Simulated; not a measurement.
# Br3PbCs, r2SCAN with spin-orbit coupling: a self-consistent calculation at fixed positions

Program: an electronic-structure code (development build), plane waves with its own PAW datasets. The cell is strained, with displaced atoms. It was generated, and needn't be a real material.

## Input

Lengths are in Å, energies in eV and positions fractional. Keys for the starting density, mixing and convergence are left out.

```yaml
crystal:
  lattice:
    - [5.847171, 0.035733, -0.016804]
    - [0.035733, 5.830953, -0.005258]
    - [-0.016804, -0.005258, 5.899667]
  atoms:
    - { symbol: Br, position: [0.008988, 0.505127, 0.477701] }
    - { symbol: Br, position: [0.506225, 0.986103, 0.515906] }
    - { symbol: Br, position: [0.500358, 0.494664, 0.009637] }
    - { symbol: Pb, position: [0.499837, 0.49147, 0.487872] }
    - { symbol: Cs, position: [0.989927, 0.987687, 0.996813] }
kpoints:
  mp_grid: { grid: [3, 3, 3], shift: [0.0, 0.5, 0.5] }
magnetization:
  noncollinear: true
  spin_orbit: true
scf:
  occupations: { method: fermi_dirac, width: 0.0333 }
hamiltonian:
  pseudopotentials: { kind: paw_fr }
  xc: r2scan
basis:
  ecutwfc: 500
```

## Result

- Free energy: -25935.9185 eV per cell, -5187.1837 eV per atom (its zero depends on the PAW datasets)
- Energy extrapolated to zero smearing: -25935.9185 eV per cell
- Valence electrons: 44
- k-points at the start of the run: 14
- Spin: spinor wavefunctions, with every site's spin moment under 0.01 μB

Electrons near each atom are the smooth valence density's integral over a sphere (radii in Å: Br 1.40, Pb 1.40, Cs 1.40). The spheres may overlap, only waves up to 11 Å⁻¹ are summed, and the values aren't ionic charges.

| Atom | Electrons |
|---|---|
| Br 1 | 6.10 |
| Br 2 | 6.11 |
| Br 3 | 6.11 |
| Pb 4 | 11.88 |
| Cs 5 | 6.66 |

Long-wave Fourier components of the smooth valence density, as its integral over the cell times exp(-iG·r), in electrons:

| h k l | d, Å | Re | Im |
|---|---|---|---|
| 0 0 1 | 5.900 | -10.6 | -1.31 |
| 1 0 0 | 5.847 | -10.7 | 0.31 |
| 0 1 0 | 5.831 | -10.6 | 0.37 |
| 1 0 -1 | 4.165 | 10.0 | 0.38 |
| 1 1 0 | 4.154 | 9.89 | 1.53 |
| 0 1 -1 | 4.151 | 9.94 | -1.97 |
| 0 1 1 | 4.143 | 9.78 | 2.38 |
| 1 0 1 | 4.141 | 9.85 | 0.42 |
| 1 -1 0 | 4.104 | 9.88 | -0.06 |
| 1 1 -1 | 3.405 | 5.89 | 0.68 |
| 1 1 1 | 3.388 | 5.99 | -0.60 |
| 1 -1 -1 | 3.373 | 5.93 | 0.36 |
| 1 -1 1 | 3.364 | 5.75 | -0.89 |
| 0 0 2 | 2.950 | 18.4 | 1.06 |

This state isn't known to be the ground state.
